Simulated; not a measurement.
# Co2, LDA with spin-orbit coupling: a self-consistent calculation at fixed positions

Program: an electronic-structure code (development build), plane waves with its own PAW datasets. The cell is a known structure type with other elements put in, at an estimated volume. It was generated, and needn't be a real material.

## Input

Lengths are in Å, energies in eV and positions fractional. Keys for the starting density, mixing and convergence are left out.

```yaml
crystal:
  lattice:
    - [2.54147498, 0.0, 0.0]
    - [0.0, 2.54147498, 0.0]
    - [0.0, 0.0, 3.59418839]
  atoms:
    - { symbol: Co, position: [0.0, 0.0, 0.0], spin: 1.76, spin_axis: [0.0, 0.0, 1.0] }
    - { symbol: Co, position: [0.5, 0.5, 0.5], spin: 1.76, spin_axis: [0.86603, 0.0, -0.5] }
kpoints:
  mp_grid: { grid: [7, 7, 5], shift: [0.0, 0.0, 0.0] }
magnetization:
  noncollinear: true
  spin_orbit: true
scf:
  occupations: { method: fermi_dirac, width: 0.0831 }
hamiltonian:
  pseudopotentials: { kind: paw_fr }
  xc: lda
basis:
  ecutwfc: 420
```

## Result

The moments were held by a constraint that the input above leaves out: spin_locking {"lock_directions": true}.

- Free energy: -10125.3418 eV per cell, -5062.6709 eV per atom (its zero depends on the PAW datasets)
- Energy extrapolated to zero smearing: -10125.2824 eV per cell
- Valence electrons: 34
- k-points at the start of the run: 72
- Spin: spinor wavefunctions
- Total spin moment of the cell: about (0.0, 0.0, 0.0) μB

Electrons near each atom are the smooth valence density's integral over a sphere (radii in Å: Co 1.39). The spheres may overlap, only waves up to 11 Å⁻¹ are summed, and the values aren't ionic charges. The spin moments are the program's own, under a smooth weight round each atom that overlaps its neighbours', so an atom can show some of a neighbour's spin and they needn't add up to the total.

| Atom | Electrons | Spin moment (x, y, z), μB |
|---|---|---|
| Co 1 | 16.82 | 0.00, 0.00, 0.03 |
| Co 2 | 16.82 | 0.02, 0.00, -0.01 |

Long-wave Fourier components of the smooth valence density, as its integral over the cell times exp(-iG·r), in electrons:

| h k l | d, Å | Re | Im |
|---|---|---|---|
| 0 1 1 | 2.075 | 19.6 | 0.00 |
| 0 1 -1 | 2.075 | 19.6 | 0.00 |
| 1 0 1 | 2.075 | 19.6 | 0.00 |
| 1 0 -1 | 2.075 | 19.6 | 0.00 |
| 0 0 2 | 1.797 | 17.3 | 0.00 |
| 1 1 0 | 1.797 | 17.3 | 0.00 |
| 1 -1 0 | 1.797 | 17.3 | 0.00 |
| 1 1 2 | 1.271 | 11.1 | 0.00 |
| 1 1 -2 | 1.271 | 11.1 | 0.00 |
| 1 -1 2 | 1.271 | 11.1 | 0.00 |
| 1 -1 -2 | 1.271 | 11.1 | 0.00 |
| 0 2 0 | 1.271 | 11.1 | 0.00 |
| 2 0 0 | 1.271 | 11.1 | 0.00 |
| 0 1 3 | 1.084 | 8.31 | 0.00 |
